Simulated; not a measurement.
# SmTaBa2O6, r2SCAN +U: a self-consistent calculation at fixed positions

Program: an electronic-structure code (development build), plane waves with its own PAW datasets. The cell is a known structure type with other elements put in, at an estimated volume. It was generated, and needn't be a real material.

## Input

Lengths are in Å, energies in eV and positions fractional. Keys for the starting density, mixing and convergence are left out.

```yaml
crystal:
  lattice:
    - [0.0, 4.3471009, 4.3471009]
    - [4.3471009, 0.0, 4.3471009]
    - [4.3471009, 4.3471009, 0.0]
  atoms:
    - { symbol: Sm, position: [0.0, 0.0, 0.0], spin: 5.0 }
    - { symbol: Ta, position: [0.5, 0.5, 0.5] }
    - { symbol: Ba, position: [0.25, 0.25, 0.25] }
    - { symbol: Ba, position: [0.75, 0.75, 0.75] }
    - { symbol: O, position: [0.728888177, 0.271111823, 0.271111823] }
    - { symbol: O, position: [0.271111823, 0.728888177, 0.728888177] }
    - { symbol: O, position: [0.271111823, 0.728888177, 0.271111823] }
    - { symbol: O, position: [0.728888177, 0.271111823, 0.728888177] }
    - { symbol: O, position: [0.271111823, 0.271111823, 0.728888177] }
    - { symbol: O, position: [0.728888177, 0.728888177, 0.271111823] }
kpoints:
  mp_grid: { grid: [4, 4, 4], shift: [0.0, 0.0, 0.0] }
magnetization:
  spin_polarized: true
scf:
  occupations: { method: gaussian, width: 0.0219 }
hamiltonian:
  pseudopotentials: { kind: paw }
  xc: r2scan
  hubbard:
    projectors: all-electron-ortho-atomic
    sites: [{ species: Sm, l: f, u_eff: 4.36 }]
basis:
  ecutwfc: 500
```

## Result

- Free energy: -33560.1346 eV per cell, -3356.0135 eV per atom (its zero depends on the PAW datasets)
- Energy extrapolated to zero smearing: -33560.1346 eV per cell
- Valence electrons: 85
- k-points at the start of the run: 36 (the crystal's symmetry wasn't imposed)
- Spin: collinear
- Total spin moment of the cell: about 5.0 μB

Electrons near each atom are the smooth valence density's integral over a sphere (radii in Å: Sm 1.40, Ta 1.40, Ba 1.40, O 0.95). The spheres may overlap, only waves up to 11 Å⁻¹ are summed, and the values aren't ionic charges. The spin moments are the program's own, from other spheres that don't overlap.

| Atom | Electrons | Spin moment, μB |
|---|---|---|
| Sm 1 | 13.65 | 4.92 |
| Ta 2 | 11.85 | 0.00 |
| Ba 3 | 7.30 | 0.00 |
| Ba 4 | 7.30 | 0.00 |
| O 5 | 5.74 | -0.01 |
| O 6 | 5.74 | -0.01 |
| O 7 | 5.74 | -0.02 |
| O 8 | 5.74 | -0.02 |
| O 9 | 5.74 | -0.02 |
| O 10 | 5.74 | -0.02 |

Eigenvalues of the Hubbard occupation matrices (spin up; spin down):

- Sm 1 4f: 0.03 0.03 1.00 1.00 1.00 1.00 1.00; 0.00 0.01 0.01 0.01 0.01 0.02 0.02

Long-wave Fourier components of the smooth valence density, as its integral over the cell times exp(-iG·r), in electrons:

| h k l | d, Å | Re | Im |
|---|---|---|---|
| 0 0 1 | 5.020 | -1.81 | 0.00 |
| 0 1 0 | 5.020 | -1.81 | 0.00 |
| 1 0 0 | 5.020 | -1.81 | 0.00 |
| 1 1 1 | 5.020 | -1.81 | 0.00 |
| 0 1 1 | 4.347 | 20.1 | 0.00 |
| 1 0 1 | 4.347 | 20.1 | 0.00 |
| 1 1 0 | 4.347 | 20.1 | 0.00 |
| 0 1 -1 | 3.074 | 13.8 | 0.00 |
| 1 0 -1 | 3.074 | 13.8 | 0.00 |
| 1 1 2 | 3.074 | 13.8 | 0.00 |
| 1 -1 0 | 3.074 | 13.8 | 0.00 |
| 1 2 1 | 3.074 | 13.8 | 0.00 |
| 2 1 1 | 3.074 | 13.8 | 0.00 |
| 0 1 2 | 2.621 | 3.09 | 0.00 |

This state isn't known to be the ground state. An open f shell has many self-consistent states, and a run often ends in a higher one.
